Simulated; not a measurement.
# CuF3, PBE0: a self-consistent calculation at fixed positions

Program: an electronic-structure code (development build), plane waves with its own PAW datasets. The cell is a known structure type with other elements put in, at an estimated volume. It was generated, and needn't be a real material.

## Input

Lengths are in Å, energies in eV and positions fractional. Keys for the starting density, mixing and convergence are left out.

```yaml
crystal:
  lattice:
    - [3.864971, 0.0, 0.0]
    - [0.0, 3.864971, 0.0]
    - [0.0, 0.0, 3.864971]
  atoms:
    - { symbol: Cu, position: [0.0, 0.0, 0.0], spin: 1.0 }
    - { symbol: F, position: [0.5, 0.0, 0.0], spin: 0.0 }
    - { symbol: F, position: [0.0, 0.5, 0.0], spin: 0.0 }
    - { symbol: F, position: [0.0, 0.0, 0.5], spin: 0.0 }
kpoints:
  mp_grid: { grid: [5, 5, 5], shift: [0, 0, 0] }
magnetization:
  spin_polarized: true
scf:
  occupations: { method: fermi_dirac, width: 0.1194 }
hamiltonian:
  pseudopotentials: { kind: paw }
  xc: pbe0
basis:
  ecutwfc: 420
```

## Result

- Free energy: -9045.5850 eV per cell, -2261.3962 eV per atom (its zero depends on the PAW datasets)
- Energy extrapolated to zero smearing: -9045.5848 eV per cell
- Valence electrons: 40
- k-points at the start of the run: 10
- Spin: collinear
- Total spin moment of the cell: about 2.0 μB

Electrons near each atom are the smooth valence density's integral over a sphere (radii in Å: Cu 1.40, F 0.96). The spheres may overlap, only waves up to 11 Å⁻¹ are summed, and the values aren't ionic charges. The spin moments are the program's own, from other spheres that don't overlap.

| Atom | Electrons | Spin moment, μB |
|---|---|---|
| Cu 1 | 18.88 | 1.38 |
| F 2 | 6.72 | 0.20 |
| F 3 | 6.72 | 0.20 |
| F 4 | 6.72 | 0.20 |

Long-wave Fourier components of the smooth valence density, as its integral over the cell times exp(-iG·r), in electrons:

| h k l | d, Å | Re | Im |
|---|---|---|---|
| 0 0 1 | 3.865 | 21.5 | 0.00 |
| 0 1 0 | 3.865 | 21.5 | 0.00 |
| 1 0 0 | 3.865 | 21.5 | 0.00 |
| 0 1 1 | 2.733 | 8.28 | 0.00 |
| 0 1 -1 | 2.733 | 8.28 | 0.00 |
| 1 0 1 | 2.733 | 8.28 | 0.00 |
| 1 0 -1 | 2.733 | 8.28 | 0.00 |
| 1 1 0 | 2.733 | 8.28 | 0.00 |
| 1 -1 0 | 2.733 | 8.28 | 0.00 |
| 1 1 1 | 2.231 | -1.22 | 0.00 |
| 1 1 -1 | 2.231 | -1.22 | 0.00 |
| 1 -1 1 | 2.231 | -1.22 | 0.00 |
| 1 -1 -1 | 2.231 | -1.22 | 0.00 |
| 0 0 2 | 1.933 | 22.4 | 0.00 |

This state isn't known to be the ground state.
